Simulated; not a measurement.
# Cl3Cs3Cr2, a composed functional: a self-consistent calculation at fixed positions

Program: an electronic-structure code (development build), plane waves with its own PAW datasets. The system is an isolated atom, molecule or cluster in a periodic box.

## Input

Lengths are in Å, energies in eV and positions fractional. Keys for the starting density, mixing and convergence are left out.

```yaml
crystal:
  lattice:
    - [15.812212, 0.0, 0.0]
    - [0.0, 14.462462, 0.0]
    - [0.0, 0.0, 14.706541]
  atoms:
    - { symbol: Cl, position: [0.394646397, 0.617943233, 0.354939928] }
    - { symbol: Cs, position: [0.30565065, 0.665823654, 0.577927416] }
    - { symbol: Cl, position: [0.494798176, 0.526647885, 0.541261733] }
    - { symbol: Cs, position: [0.402318413, 0.334176346, 0.671369842] }
    - { symbol: Cl, position: [0.576835695, 0.494636771, 0.328630158] }
    - { symbol: Cs, position: [0.69434935, 0.40856146, 0.524020279] }
    - { symbol: Cr, position: [0.546749872, 0.644786732, 0.420229905] }
    - { symbol: Cr, position: [0.441485781, 0.464875691, 0.399665062] }
kpoints:
  mp_grid: { grid: [1, 1, 1], shift: [0.0, 0.0, 0.0] }
magnetization:
  spin_polarized: false
scf:
  occupations: { method: fermi_dirac }
  lower_state_search: "off"
hamiltonian:
  pseudopotentials: { kind: paw }
  xc:
    exchange: { pbe: { weight: 1.0, kappa: 0.896, mu: 0.2067 } }
    correlation: pbesol
basis:
  ecutwfc: 420
```

## Result

- Free energy: -27006.0889 eV per cell, -3375.7611 eV per atom (its zero depends on the PAW datasets)
- Energy extrapolated to zero smearing: -27005.6204 eV per cell
- Valence electrons: 76
- k-points at the start of the run: 1
- Spin: not polarised

Electrons near each atom are the smooth valence density's integral over a sphere (radii in Å: Cl 1.28, Cs 1.40, Cr 1.40). The spheres may overlap, only waves up to 11 Å⁻¹ are summed, and the values aren't ionic charges.

| Atom | Electrons |
|---|---|
| Cl 1 | 6.19 |
| Cs 2 | 6.66 |
| Cl 3 | 6.20 |
| Cs 4 | 6.65 |
| Cl 5 | 6.19 |
| Cs 6 | 6.66 |
| Cr 7 | 12.79 |
| Cr 8 | 12.99 |

Long-wave Fourier components of the smooth valence density, as its integral over the cell times exp(-iG·r), in electrons:

| h k l | d, Å | Re | Im |
|---|---|---|---|
| 1 0 0 | 15.812 | -57.5 | -7.09 |
| 0 0 1 | 14.707 | -56.9 | -12.2 |
| 0 1 0 | 14.463 | -56.1 | 8.90 |
| 1 0 1 | 10.769 | 47.4 | 17.2 |
| 1 0 -1 | 10.769 | 37.6 | -10.8 |
| 1 1 0 | 10.672 | 48.8 | -4.80 |
| 1 -1 0 | 10.672 | 38.7 | 9.65 |
| 0 1 1 | 10.312 | 52.3 | 4.29 |
| 0 1 -1 | 10.312 | 32.4 | -22.6 |
| 1 1 1 | 8.637 | -49.0 | -6.65 |
| 1 1 -1 | 8.637 | -27.2 | 20.7 |
| 1 -1 1 | 8.637 | -19.4 | -21.9 |
| 1 -1 -1 | 8.637 | -34.9 | 5.09 |
| 2 0 0 | 7.906 | 23.6 | 9.66 |

This state isn't known to be the ground state.
